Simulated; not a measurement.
# Ho2Se2Sb2, PBE: a self-consistent calculation at fixed positions

Program: an electronic-structure code (development build), plane waves with its own PAW datasets. The cell is a known structure type with other elements put in, then strained and with its atoms displaced. It was generated, and needn't be a real material.

## Input

Lengths are in Å, energies in eV and positions fractional. Keys for the starting density, mixing and convergence are left out.

```yaml
crystal:
  lattice:
    - [0.015662, 4.081621, -0.014489]
    - [4.043459, 0.015662, 0.013346]
    - [2.000765, 2.079905, -8.848931]
  atoms:
    - { symbol: Ho, position: [0.13365, 0.143546, 0.725814] }
    - { symbol: Ho, position: [0.860034, 0.880778, 0.278] }
    - { symbol: Se, position: [0.330022, 0.328903, 0.366864] }
    - { symbol: Se, position: [0.694213, 0.687233, 0.624562] }
    - { symbol: Sb, position: [0.515067, 0.992379, 0.991589] }
    - { symbol: Sb, position: [0.005166, 0.506658, 0.989477] }
kpoints:
  mp_grid: { grid: [5, 5, 2], shift: [0.5, 0.5, 0.0] }
magnetization:
  spin_polarized: false
scf:
  occupations: { method: fermi_dirac }
  lower_state_search: "off"
hamiltonian:
  pseudopotentials: { kind: paw }
  xc: pbe
basis:
  ecutwfc: 420
```

## Result

- Free energy: -46547.6678 eV per cell, -7757.9446 eV per atom (its zero depends on the PAW datasets)
- Energy extrapolated to zero smearing: -46547.0038 eV per cell
- Valence electrons: 104
- k-points at the start of the run: 26
- Spin: not polarised

Electrons near each atom are the smooth valence density's integral over a sphere (radii in Å: Ho 1.40, Se 1.40, Sb 1.40). The spheres may overlap, only waves up to 11 Å⁻¹ are summed, and the values aren't ionic charges.

| Atom | Electrons |
|---|---|
| Ho 1 | 18.94 |
| Ho 2 | 18.89 |
| Se 3 | 15.02 |
| Se 4 | 15.02 |
| Sb 5 | 13.29 |
| Sb 6 | 13.29 |

Long-wave Fourier components of the smooth valence density, as its integral over the cell times exp(-iG·r), in electrons:

| h k l | d, Å | Re | Im |
|---|---|---|---|
| 0 0 1 | 8.848 | 0.32 | 1.17 |
| 0 0 2 | 4.424 | -10.3 | 3.40 |
| 1 0 1 | 3.983 | 10.9 | 1.46 |
| 1 0 0 | 3.971 | 10.3 | 1.88 |
| 0 1 0 | 3.947 | 10.5 | -0.14 |
| 0 1 1 | 3.936 | 10.3 | -0.68 |
| 1 0 2 | 3.368 | -3.33 | 0.50 |
| 0 1 -1 | 3.345 | -1.97 | 0.81 |
| 1 0 -1 | 3.345 | -2.71 | -2.63 |
| 0 1 2 | 3.325 | -3.84 | 3.25 |
| 0 0 3 | 2.949 | 45.8 | 3.94 |
| 1 1 1 | 2.884 | 30.1 | -3.89 |
| 1 -1 0 | 2.861 | 30.1 | 3.12 |
| 1 1 2 | 2.742 | -36.7 | 0.57 |

This state isn't known to be the ground state.
